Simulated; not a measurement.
# Ti2F2Te2, a composed functional +U: a self-consistent calculation at fixed positions

Program: an electronic-structure code (development build), plane waves with its own PAW datasets. The cell is a known structure type with other elements put in, at an estimated volume. It was generated, and needn't be a real material.

## Input

Lengths are in Å, energies in eV and positions fractional. Keys for the starting density, mixing and convergence are left out.

```yaml
crystal:
  lattice:
    - [0.0, 4.925846, 0.0]
    - [3.352965, 0.0, 0.0]
    - [1.676482, 2.462923, -6.003055]
  atoms:
    - { symbol: Ti, position: [0.11847, 0.61847, 0.76306] }
    - { symbol: Ti, position: [0.88153, 0.38153, 0.23694] }
    - { symbol: F, position: [0.25672, 0.0, 0.0] }
    - { symbol: F, position: [0.74328, 0.0, 0.0] }
    - { symbol: Te, position: [0.29073, 0.29073, 0.41854] }
    - { symbol: Te, position: [0.70927, 0.70927, 0.58146] }
kpoints:
  mp_grid: { grid: [4, 6, 3], shift: [0.5, 0.0, 0.5] }
magnetization:
  spin_polarized: false
scf:
  occupations: { method: fermi_dirac }
  lower_state_search: "off"
hamiltonian:
  pseudopotentials: { kind: paw }
  xc: { exchange: r2scan, correlation: pbe }
  hubbard:
    projectors: all-electron-ortho-atomic
    sites: [{ species: Ti, l: d, u_eff: 4.96 }]
basis:
  ecutwfc: 500
```

## Result

- Free energy: -20610.3633 eV per cell, -3435.0605 eV per atom (its zero depends on the PAW datasets)
- Energy extrapolated to zero smearing: -20610.3371 eV per cell
- Valence electrons: 70
- k-points at the start of the run: 36
- Spin: not polarised

Electrons near each atom are the smooth valence density's integral over a sphere (radii in Å: Ti 1.40, F 0.96, Te 1.40). The spheres may overlap, only waves up to 11 Å⁻¹ are summed, and the values aren't ionic charges.

| Atom | Electrons |
|---|---|
| Ti 1 | 10.79 |
| Ti 2 | 10.79 |
| F 3 | 6.71 |
| F 4 | 6.71 |
| Te 5 | 14.48 |
| Te 6 | 14.48 |

Eigenvalues of the Hubbard occupation matrices (for one spin):

- Ti 1 3d: 0.05 0.10 0.14 0.29 0.71
- Ti 2 3d: 0.05 0.10 0.14 0.29 0.71

Long-wave Fourier components of the smooth valence density, as its integral over the cell times exp(-iG·r), in electrons:

| h k l | d, Å | Re | Im |
|---|---|---|---|
| 0 0 1 | 6.003 | -9.05 | 0.00 |
| 1 0 0 | 4.557 | 6.74 | 0.00 |
| 1 0 1 | 4.557 | 6.74 | 0.00 |
| 0 1 0 | 3.229 | -4.86 | 0.00 |
| 0 1 1 | 3.229 | -4.86 | 0.00 |
| 1 0 2 | 3.106 | 3.68 | 0.00 |
| 1 0 -1 | 3.106 | 3.68 | 0.00 |
| 0 0 2 | 3.002 | 6.78 | 0.00 |
| 1 1 1 | 2.772 | 3.41 | 0.00 |
| 1 -1 0 | 2.772 | 3.41 | 0.00 |
| 0 1 2 | 2.570 | 29.3 | 0.00 |
| 0 1 -1 | 2.570 | 29.3 | 0.00 |
| 1 1 0 | 2.517 | -15.3 | 0.00 |
| 1 1 2 | 2.517 | -15.3 | 0.00 |

This state isn't known to be the ground state.
